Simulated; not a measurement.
# Na4I2Cl2, r2SCAN: a self-consistent calculation at fixed positions

Program: an electronic-structure code (development build), plane waves with its own PAW datasets. The cell is a known structure type with other elements put in, at an estimated volume. It was generated, and needn't be a real material.

## Input

Lengths are in Å, energies in eV and positions fractional. Keys for the starting density, mixing and convergence are left out.

```yaml
crystal:
  lattice:
    - [4.389135, 0.0, 0.0]
    - [0.0, 7.481152, 0.0]
    - [0.0, -2.56448, 7.150871]
  atoms:
    - { symbol: Na, position: [0.02037, 0.76842, 0.25537] }
    - { symbol: Na, position: [0.52121, 0.76797, 0.75364] }
    - { symbol: Na, position: [0.02121, 0.23203, 0.74636] }
    - { symbol: Na, position: [0.52037, 0.23158, 0.24463] }
    - { symbol: I, position: [0.52013, 0.50073, 0.00034] }
    - { symbol: I, position: [0.02013, 0.49927, 0.49966] }
    - { symbol: Cl, position: [0.02162, 0.99945, 0.99954] }
    - { symbol: Cl, position: [0.52162, 0.00055, 0.50046] }
kpoints:
  mp_grid: { grid: [4, 3, 3], shift: [0.5, 0.5, 0.5] }
magnetization:
  spin_polarized: false
scf:
  occupations: { method: fermi_dirac }
  lower_state_search: "off"
hamiltonian:
  pseudopotentials: { kind: paw }
  xc: r2scan
total_charge: -2
basis:
  ecutwfc: 500
```

## Result

- Free energy: -23176.4882 eV per cell, -2897.0610 eV per atom (its zero depends on the PAW datasets)
- Energy extrapolated to zero smearing: -23176.4046 eV per cell
- Valence electrons: 86
- k-points at the start of the run: 10
- Spin: not polarised

Electrons near each atom are the smooth valence density's integral over a sphere (radii in Å: Na 1.40, I 1.40, Cl 1.28). The spheres may overlap, only waves up to 11 Å⁻¹ are summed, and the values aren't ionic charges.

| Atom | Electrons |
|---|---|
| Na 1 | 8.28 |
| Na 2 | 8.28 |
| Na 3 | 8.28 |
| Na 4 | 8.28 |
| I 5 | 15.24 |
| I 6 | 15.24 |
| Cl 7 | 6.25 |
| Cl 8 | 6.25 |

Long-wave Fourier components of the smooth valence density, as its integral over the cell times exp(-iG·r), in electrons:

| h k l | d, Å | Re | Im |
|---|---|---|---|
| 0 0 1 | 7.151 | 0.00 | -0.02 |
| 0 1 0 | 7.042 | -14.2 | 0.00 |
| 0 1 -1 | 6.165 | 0.00 | -0.05 |
| 0 1 1 | 4.338 | 0.00 | 0.04 |
| 1 0 1 | 3.741 | -15.6 | 1.90 |
| 1 0 -1 | 3.741 | -15.6 | 1.90 |
| 0 1 -2 | 3.738 | -16.4 | 0.00 |
| 1 1 0 | 3.725 | -0.08 | -0.07 |
| 1 -1 0 | 3.725 | 0.08 | 0.07 |
| 0 2 -1 | 3.691 | 0.00 | -0.14 |
| 1 1 -1 | 3.575 | 3.84 | -0.45 |
| 1 -1 1 | 3.575 | 3.84 | -0.45 |
| 0 0 2 | 3.575 | 3.76 | 0.00 |
| 0 2 0 | 3.521 | 4.20 | 0.00 |

This state isn't known to be the ground state.
